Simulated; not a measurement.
# S, a composed functional: a self-consistent calculation at fixed positions

Program: an electronic-structure code (development build), plane waves with its own PAW datasets. The system is an isolated atom, molecule or cluster in a periodic box.

## Input

Lengths are in Å, energies in eV and positions fractional. Keys for the starting density, mixing and convergence are left out.

```yaml
crystal:
  lattice:
    - [8.914534, 0.0, 0.0]
    - [0.0, 10.633778, 0.0]
    - [0.0, 0.0, 8.408024]
  atoms:
    - { symbol: S, position: [0.252691, 0.769382, 0.598738] }
kpoints:
  mp_grid: { grid: [1, 1, 1], shift: [0.0, 0.0, 0.0] }
magnetization:
  spin_polarized: false
scf:
  occupations: { method: cold, width: 0.0183 }
  lower_state_search: "off"
hamiltonian:
  pseudopotentials: { kind: paw }
  xc: { exchange: r2scan, correlation: pbe }
basis:
  ecutwfc: 500
```

## Result

- Free energy: -901.1468 eV per cell, -901.1468 eV per atom (its zero depends on the PAW datasets)
- Energy extrapolated to zero smearing: -901.1423 eV per cell
- Valence electrons: 6
- k-points at the start of the run: 1
- Spin: not polarised

Electrons near each atom are the smooth valence density's integral over a sphere (radii in Å: S 1.32). The spheres may overlap, only waves up to 11 Å⁻¹ are summed, and the values aren't ionic charges.

| Atom | Electrons |
|---|---|
| S 1 | 4.71 |

Long-wave Fourier components of the smooth valence density, as its integral over the cell times exp(-iG·r), in electrons:

| h k l | d, Å | Re | Im |
|---|---|---|---|
| 0 1 0 | 10.634 | 0.68 | 5.54 |
| 1 0 0 | 8.915 | -0.09 | -5.41 |
| 0 0 1 | 8.408 | -4.35 | 3.11 |
| 1 1 0 | 6.832 | 4.99 | -0.70 |
| 1 -1 0 | 6.832 | -5.01 | -0.53 |
| 0 1 1 | 6.595 | -3.36 | -3.67 |
| 0 1 -1 | 6.595 | 2.38 | -4.37 |
| 1 0 1 | 6.117 | 2.87 | 3.88 |
| 1 0 -1 | 6.117 | -2.74 | 3.97 |
| 0 2 0 | 5.317 | -4.37 | 1.09 |
| 1 1 1 | 5.302 | -3.26 | 3.09 |
| 1 1 -1 | 5.302 | -3.98 | -2.08 |
| 1 -1 1 | 5.302 | 3.91 | -2.22 |
| 1 -1 -1 | 5.302 | 3.36 | 2.98 |

This state isn't known to be the ground state.
